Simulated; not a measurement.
# RbN4As3, r2SCAN: a self-consistent calculation at fixed positions

Program: an electronic-structure code (development build), plane waves with its own PAW datasets. The cell is a known structure type with other elements put in, then strained and with its atoms displaced. It was generated, and needn't be a real material.

## Input

Lengths are in Å, energies in eV and positions fractional. Keys for the starting density, mixing and convergence are left out.

```yaml
crystal:
  lattice:
    - [3.928634, 0.008399, 0.020454]
    - [-1.957043, 3.409868, -0.000789]
    - [-1.905604, 1.163813, 10.854286]
  atoms:
    - { symbol: Rb, position: [0.532684, 0.530246, 0.507863] }
    - { symbol: "N", position: [0.114599, 0.962331, 0.264442] }
    - { symbol: "N", position: [0.95484, 0.089112, 0.751667] }
    - { symbol: "N", position: [0.265822, 0.634725, 0.908275] }
    - { symbol: "N", position: [0.657684, 0.234585, 0.098103] }
    - { symbol: As, position: [0.26341, 0.784085, 0.69417] }
    - { symbol: As, position: [0.779393, 0.259003, 0.310427] }
    - { symbol: As, position: [0.010412, 0.005313, 0.997517] }
kpoints:
  mp_grid: { grid: [5, 5, 2], shift: [0.5, 0.5, 0.0] }
magnetization:
  spin_polarized: false
scf:
  occupations: { method: cold, width: 0.2458 }
  lower_state_search: "off"
hamiltonian:
  pseudopotentials: { kind: paw }
  xc: r2scan
basis:
  ecutwfc: 500
```

## Result

- Free energy: -19397.4812 eV per cell, -2424.6851 eV per atom (its zero depends on the PAW datasets)
- Energy extrapolated to zero smearing: -19397.4739 eV per cell
- Valence electrons: 74
- k-points at the start of the run: 26
- Spin: not polarised

Electrons near each atom are the smooth valence density's integral over a sphere (radii in Å: Rb 1.40, N 1.02, As 1.40). The spheres may overlap, only waves up to 11 Å⁻¹ are summed, and the values aren't ionic charges.

| Atom | Electrons |
|---|---|
| Rb 1 | 7.58 |
| N 2 | 4.42 |
| N 3 | 4.41 |
| N 4 | 4.38 |
| N 5 | 4.34 |
| As 6 | 13.74 |
| As 7 | 13.74 |
| As 8 | 13.38 |

Long-wave Fourier components of the smooth valence density, as its integral over the cell times exp(-iG·r), in electrons:

| h k l | d, Å | Re | Im |
|---|---|---|---|
| 0 0 1 | 10.861 | 3.52 | 0.64 |
| 0 0 2 | 5.430 | -5.25 | 1.04 |
| 0 0 3 | 3.620 | 24.9 | 0.35 |
| 1 0 0 | 3.397 | 10.9 | -1.80 |
| 0 1 0 | 3.393 | 12.2 | -1.55 |
| 1 -1 -1 | 3.378 | 14.2 | -0.27 |
| 0 1 1 | 3.345 | -7.86 | -0.91 |
| 1 -1 0 | 3.331 | -6.99 | 0.26 |
| 1 0 -1 | 3.331 | -7.33 | -1.11 |
| 1 0 1 | 3.160 | 31.2 | -3.02 |
| 0 1 -1 | 3.143 | 31.5 | -2.14 |
| 1 -1 -2 | 3.130 | 28.3 | -0.26 |
| 0 1 2 | 3.031 | 5.58 | -1.54 |
| 1 -1 1 | 3.021 | 3.37 | 1.80 |

This state isn't known to be the ground state.
